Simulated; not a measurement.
# K2Cl2, BLYP: a self-consistent calculation at fixed positions

Program: an electronic-structure code (development build), plane waves with its own PAW datasets. The cell is strained, with displaced atoms. It was generated, and needn't be a real material.

## Input

Lengths are in Å, energies in eV and positions fractional. Keys for the starting density, mixing and convergence are left out.

```yaml
crystal:
  lattice:
    - [-3.299729, 0.010968, 3.311025]
    - [3.297702, 0.00321, 3.308998]
    - [-0.007758, 6.60834, 0.014178]
  atoms:
    - { symbol: K, position: [0.993216, 0.028472, 0.995779] }
    - { symbol: K, position: [0.475253, 0.44169, 0.50714] }
    - { symbol: Cl, position: [0.051995, 0.044355, 0.496593] }
    - { symbol: Cl, position: [0.456982, 0.544185, 0.989843] }
kpoints:
  mp_grid: { grid: [4, 4, 3], shift: [0.0, 0.0, 0.5] }
magnetization:
  spin_polarized: false
scf:
  occupations: { method: cold, width: 0.011 }
  lower_state_search: "off"
hamiltonian:
  pseudopotentials: { kind: paw }
  xc: blyp
basis:
  ecutwfc: 420
```

## Result

- Free energy: -5264.1470 eV per cell, -1316.0367 eV per atom (its zero depends on the PAW datasets)
- Energy extrapolated to zero smearing: -5264.1470 eV per cell
- Valence electrons: 32
- k-points at the start of the run: 26
- Spin: not polarised

Electrons near each atom are the smooth valence density's integral over a sphere (radii in Å: K 1.40, Cl 1.28). The spheres may overlap, only waves up to 11 Å⁻¹ are summed, and the values aren't ionic charges.

| Atom | Electrons |
|---|---|
| K 1 | 7.80 |
| K 2 | 7.84 |
| Cl 3 | 6.22 |
| Cl 4 | 6.20 |

Long-wave Fourier components of the smooth valence density, as its integral over the cell times exp(-iG·r), in electrons:

| h k l | d, Å | Re | Im |
|---|---|---|---|
| 0 0 1 | 6.608 | -0.01 | 0.81 |
| 1 0 0 | 4.674 | -0.02 | -4.00 |
| 0 1 0 | 4.672 | 0.32 | -3.61 |
| 1 0 1 | 3.825 | 3.08 | 0.96 |
| 0 1 1 | 3.817 | 2.53 | 3.21 |
| 0 1 -1 | 3.812 | 2.51 | 4.17 |
| 1 0 -1 | 3.808 | 2.91 | 1.94 |
| 1 1 0 | 3.310 | 17.6 | -0.38 |
| 0 0 2 | 3.304 | 19.0 | 0.49 |
| 1 -1 0 | 3.299 | 18.2 | 1.98 |
| 1 1 1 | 2.965 | 1.10 | -0.69 |
| 1 1 -1 | 2.954 | 1.36 | -1.67 |
| 1 -1 1 | 2.954 | -0.64 | 4.58 |
| 1 -1 -1 | 2.949 | -0.43 | 3.63 |

This state isn't known to be the ground state.
